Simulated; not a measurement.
# Si4O8, PBE: a self-consistent calculation at fixed positions

Program: an electronic-structure code (development build), plane waves with its own PAW datasets. The cell matches entry 9008224 of the Crystallography Open Database, at 0.990 times its volume per atom.

## Input

Lengths are in Å, energies in eV and positions fractional. Keys for the starting density, mixing and convergence are left out.

```yaml
crystal:
  lattice:
    - [4.9623897, 0.0, 0.0]
    - [0.0, 4.9623897, 0.0]
    - [0.0, 0.0, 6.92681431]
  atoms:
    - { symbol: Si, position: [0.30017, 0.30017, 0.0] }
    - { symbol: Si, position: [0.19983, 0.80017, 0.25] }
    - { symbol: Si, position: [0.69983, 0.69983, 0.5] }
    - { symbol: Si, position: [0.80017, 0.19983, 0.75] }
    - { symbol: O, position: [0.23944, 0.10492, 0.17852] }
    - { symbol: O, position: [0.39508, 0.73944, 0.42852] }
    - { symbol: O, position: [0.76056, 0.89508, 0.67852] }
    - { symbol: O, position: [0.60492, 0.26056, 0.92852] }
    - { symbol: O, position: [0.73944, 0.39508, 0.57148] }
    - { symbol: O, position: [0.89508, 0.76056, 0.32148] }
    - { symbol: O, position: [0.26056, 0.60492, 0.07148] }
    - { symbol: O, position: [0.10492, 0.23944, 0.82148] }
kpoints:
  mp_grid: { grid: [4, 4, 3], shift: [0.0, 0.0, 0.5] }
magnetization:
  spin_polarized: false
scf:
  occupations: { method: fermi_dirac, width: 0.1455 }
hamiltonian:
  pseudopotentials: { kind: paw }
  xc: pbe
basis:
  ecutwfc: 420
```

## Result

- Free energy: -7096.1709 eV per cell, -591.3476 eV per atom (its zero depends on the PAW datasets)
- Energy extrapolated to zero smearing: -7096.1709 eV per cell
- Valence electrons: 64
- k-points at the start of the run: 12
- Spin: not polarised

Electrons near each atom are the smooth valence density's integral over a sphere (radii in Å: Si 1.40, O 0.95). The spheres may overlap, only waves up to 11 Å⁻¹ are summed, and the values aren't ionic charges.

| Atom | Electrons |
|---|---|
| Si 1 | 7.62 |
| Si 2 | 7.62 |
| Si 3 | 7.62 |
| Si 4 | 7.62 |
| O 5 | 6.01 |
| O 6 | 6.01 |
| O 7 | 6.01 |
| O 8 | 6.01 |
| O 9 | 6.01 |
| O 10 | 6.01 |
| O 11 | 6.01 |
| O 12 | 6.01 |

Long-wave Fourier components of the smooth valence density, as its integral over the cell times exp(-iG·r), in electrons:

| h k l | d, Å | Re | Im |
|---|---|---|---|
| 0 1 1 | 4.034 | 14.0 | -14.0 |
| 0 1 -1 | 4.034 | -14.0 | -14.0 |
| 1 0 1 | 4.034 | -14.0 | -14.0 |
| 1 0 -1 | 4.034 | 14.0 | -14.0 |
| 1 1 0 | 3.509 | 2.51 | 0.00 |
| 1 -1 0 | 3.509 | 2.51 | 0.00 |
| 1 1 1 | 3.130 | 0.00 | 6.96 |
| 1 1 -1 | 3.130 | 0.00 | 6.96 |
| 1 -1 1 | 3.130 | -6.96 | 0.00 |
| 1 -1 -1 | 3.130 | 6.96 | 0.00 |
| 0 1 2 | 2.840 | -10.4 | 0.00 |
| 0 1 -2 | 2.840 | -10.4 | 0.00 |
| 1 0 2 | 2.840 | -10.4 | 0.00 |
| 1 0 -2 | 2.840 | -10.4 | 0.00 |

This state isn't known to be the ground state.
